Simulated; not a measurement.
# Ba2Ti2O6, PBE +U: a self-consistent calculation at fixed positions

Program: an electronic-structure code (development build), plane waves with its own PAW datasets. The cell matches entry 9014179 of the Crystallography Open Database, at 0.967 times its volume per atom.

## Input

Lengths are in Å, energies in eV and positions fractional. Keys for the starting density, mixing and convergence are left out.

```yaml
crystal:
  lattice:
    - [3.97216268, 3.9615016, 0.0]
    - [3.9508603, -3.9615016, 0.0]
    - [0.01065119, 0.01062152, 3.96148182]
  atoms:
    - { symbol: Ba, position: [0.0, 0.0, 0.0] }
    - { symbol: Ba, position: [0.5, 0.5, 0.0] }
    - { symbol: Ti, position: [0.4864, 0.0, 0.4864] }
    - { symbol: Ti, position: [0.9864, 0.5, 0.4864] }
    - { symbol: O, position: [0.0093, 0.5, 0.0181] }
    - { symbol: O, position: [0.5093, 0.0, 0.0181] }
    - { symbol: O, position: [0.2637, 0.7544, 0.5093] }
    - { symbol: O, position: [0.7637, 0.2544, 0.5093] }
    - { symbol: O, position: [0.2637, 0.2456, 0.5093] }
    - { symbol: O, position: [0.7637, 0.7456, 0.5093] }
kpoints:
  mp_grid: { grid: [3, 3, 5], shift: [0.0, 0.0, 0.0] }
magnetization:
  spin_polarized: false
scf:
  occupations: { method: methfessel_paxton, width: 0.0234 }
hamiltonian:
  pseudopotentials: { kind: paw }
  xc: pbe
  hubbard:
    projectors: all-electron-ortho-atomic
    sites:
      - { species: Ti, l: d, u_eff: 2.97 }
      - { species: O, l: p, u_eff: 6.04 }
basis:
  ecutwfc: 420
```

## Result

- Free energy: -20300.9377 eV per cell, -2030.0938 eV per atom (its zero depends on the PAW datasets)
- Energy extrapolated to zero smearing: -20300.9377 eV per cell
- Valence electrons: 80
- k-points at the start of the run: 16
- Spin: not polarised

Electrons near each atom are the smooth valence density's integral over a sphere (radii in Å: Ba 1.40, Ti 1.40, O 0.95). The spheres may overlap, only waves up to 11 Å⁻¹ are summed, and the values aren't ionic charges.

| Atom | Electrons |
|---|---|
| Ba 1 | 7.45 |
| Ba 2 | 7.45 |
| Ti 3 | 11.88 |
| Ti 4 | 11.88 |
| O 5 | 5.83 |
| O 6 | 5.83 |
| O 7 | 5.83 |
| O 8 | 5.83 |
| O 9 | 5.83 |
| O 10 | 5.83 |

Eigenvalues of the Hubbard occupation matrices (for one spin):

- Ti 3 3d: 0.15 0.15 0.15 0.29 0.29
- Ti 4 3d: 0.15 0.15 0.15 0.29 0.29
- O 5 2p: 0.82 0.90 0.90
- O 6 2p: 0.82 0.90 0.90
- O 7 2p: 0.82 0.90 0.90
- O 8 2p: 0.82 0.90 0.90
- O 9 2p: 0.82 0.90 0.90
- O 10 2p: 0.82 0.90 0.90

Long-wave Fourier components of the smooth valence density, as its integral over the cell times exp(-iG·r), in electrons:

| h k l | d, Å | Re | Im |
|---|---|---|---|
| 1 1 0 | 3.962 | -16.8 | -1.44 |
| 1 -1 0 | 3.962 | -16.8 | -1.44 |
| 0 0 1 | 3.962 | -16.8 | -1.44 |
| 2 0 0 | 2.805 | 10.6 | 4.33 |
| 1 -1 1 | 2.805 | 10.6 | 4.34 |
| 1 1 1 | 2.805 | 10.6 | 4.34 |
| 0 2 0 | 2.797 | 10.5 | 0.00 |
| 1 1 -1 | 2.797 | 10.5 | 0.00 |
| 1 -1 -1 | 2.797 | 10.5 | 0.00 |
| 2 0 1 | 2.293 | 14.2 | -7.97 |
| 2 0 -1 | 2.285 | 14.3 | -2.66 |
| 0 2 -1 | 2.285 | 14.3 | 2.66 |
| 0 2 1 | 2.285 | 14.3 | -2.66 |
| 2 2 0 | 1.981 | 29.0 | -1.27 |

This state isn't known to be the ground state.
